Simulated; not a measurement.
# BiAs, PBEsol: a self-consistent calculation at fixed positions

Program: an electronic-structure code (development build), plane waves with its own PAW datasets. The cell is a known structure type with other elements put in, at an estimated volume. It was generated, and needn't be a real material.

## Input

Lengths are in Å, energies in eV and positions fractional. Keys for the starting density, mixing and convergence are left out.

```yaml
crystal:
  lattice:
    - [0.0, 2.983186, 2.983186]
    - [2.983186, 0.0, 2.983186]
    - [2.983186, 2.983186, 0.0]
  atoms:
    - { symbol: Bi, position: [0.0, 0.0, 0.0] }
    - { symbol: As, position: [0.5, 0.5, 0.5] }
kpoints:
  mp_grid: { grid: [5, 5, 5], shift: [0.0, 0.0, 0.0] }
magnetization:
  spin_polarized: false
scf:
  occupations: { method: fermi_dirac }
  lower_state_search: "off"
hamiltonian:
  pseudopotentials: { kind: paw }
  xc: pbesol
basis:
  ecutwfc: 420
```

## Result

- Free energy: -17055.0317 eV per cell, -8527.5159 eV per atom (its zero depends on the PAW datasets)
- Energy extrapolated to zero smearing: -17055.0257 eV per cell
- Valence electrons: 30
- k-points at the start of the run: 10
- Spin: not polarised

Electrons near each atom are the smooth valence density's integral over a sphere (radii in Å: Bi 1.40, As 1.40). The spheres may overlap, only waves up to 11 Å⁻¹ are summed, and the values aren't ionic charges.

| Atom | Electrons |
|---|---|
| Bi 1 | 12.72 |
| As 2 | 13.96 |

Long-wave Fourier components of the smooth valence density, as its integral over the cell times exp(-iG·r), in electrons:

| h k l | d, Å | Re | Im |
|---|---|---|---|
| 0 0 1 | 3.445 | -1.95 | 0.00 |
| 0 1 0 | 3.445 | -1.95 | 0.00 |
| 1 0 0 | 3.445 | -1.95 | 0.00 |
| 1 1 1 | 3.445 | -1.95 | 0.00 |
| 0 1 1 | 2.983 | 17.8 | 0.00 |
| 1 0 1 | 2.983 | 17.8 | 0.00 |
| 1 1 0 | 2.983 | 17.8 | 0.00 |
| 0 1 -1 | 2.109 | 12.3 | 0.00 |
| 1 0 -1 | 2.109 | 12.3 | 0.00 |
| 1 1 2 | 2.109 | 12.3 | 0.00 |
| 1 2 1 | 2.109 | 12.3 | 0.00 |
| 1 -1 0 | 2.109 | 12.3 | 0.00 |
| 2 1 1 | 2.109 | 12.3 | 0.00 |
| 0 1 2 | 1.799 | -2.81 | 0.00 |

This state isn't known to be the ground state.
